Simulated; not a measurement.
# Sn2SmNa6, PBE: a self-consistent calculation at fixed positions

Program: an electronic-structure code (development build), plane waves with its own PAW datasets. The cell is a known structure type with other elements put in, then strained and with its atoms displaced. It was generated, and needn't be a real material.

## Input

Lengths are in Å, energies in eV and positions fractional. Keys for the starting density, mixing and convergence are left out.

```yaml
crystal:
  lattice:
    - [0.000753, 5.475054, 0.036988]
    - [5.165843, -2.736834, -0.00231]
    - [1.311333, -0.062154, -9.27632]
  atoms:
    - { symbol: Sn, position: [0.127537, 0.300622, 0.756707] }
    - { symbol: Sn, position: [0.870973, 0.676736, 0.247172] }
    - { symbol: Sm, position: [0.987071, 0.989128, 0.001692] }
    - { symbol: Na, position: [0.516086, 0.93462, 0.710856] }
    - { symbol: Na, position: [0.534129, 0.066392, 0.263655] }
    - { symbol: Na, position: [0.333382, 0.619202, 0.060745] }
    - { symbol: Na, position: [0.719351, 0.416982, 0.921587] }
    - { symbol: Na, position: [0.189874, 0.359291, 0.413474] }
    - { symbol: Na, position: [0.841526, 0.65247, 0.610833] }
kpoints:
  mp_grid: { grid: [4, 4, 2], shift: [0.5, 0.0, 0.0] }
magnetization:
  spin_polarized: false
scf:
  occupations: { method: fermi_dirac }
  lower_state_search: "off"
hamiltonian:
  pseudopotentials: { kind: paw }
  xc: pbe
basis:
  ecutwfc: 420
```

## Result

- Free energy: -29206.0100 eV per cell, -3245.1122 eV per atom (its zero depends on the PAW datasets)
- Energy extrapolated to zero smearing: -29205.5683 eV per cell
- Valence electrons: 98
- k-points at the start of the run: 16
- Spin: not polarised

Electrons near each atom are the smooth valence density's integral over a sphere (radii in Å: Sn 1.40, Sm 1.40, Na 1.40). The spheres may overlap, only waves up to 11 Å⁻¹ are summed, and the values aren't ionic charges.

| Atom | Electrons |
|---|---|
| Sn 1 | 12.40 |
| Sn 2 | 12.38 |
| Sm 3 | 13.98 |
| Na 4 | 8.28 |
| Na 5 | 8.28 |
| Na 6 | 8.36 |
| Na 7 | 8.37 |
| Na 8 | 8.23 |
| Na 9 | 8.24 |

Long-wave Fourier components of the smooth valence density, as its integral over the cell times exp(-iG·r), in electrons:

| h k l | d, Å | Re | Im |
|---|---|---|---|
| 0 0 1 | 9.280 | 14.4 | 1.53 |
| 0 1 0 | 5.118 | -3.92 | 1.97 |
| 1 0 0 | 4.832 | 14.1 | 3.69 |
| 1 -1 0 | 4.823 | 9.25 | 1.59 |
| 0 1 1 | 4.766 | 17.2 | 1.65 |
| 0 0 2 | 4.640 | -9.71 | -1.68 |
| 1 -1 -1 | 4.420 | 15.7 | -1.70 |
| 1 0 1 | 4.381 | 6.73 | 3.98 |
| 0 1 -1 | 4.242 | -4.83 | 1.99 |
| 1 0 -1 | 4.196 | 1.35 | 0.10 |
| 1 -1 1 | 4.152 | -5.41 | 1.35 |
| 0 1 2 | 3.699 | 15.2 | -2.25 |
| 1 -1 -2 | 3.479 | 15.1 | 0.59 |
| 1 0 2 | 3.438 | 11.2 | -1.86 |

This state isn't known to be the ground state.
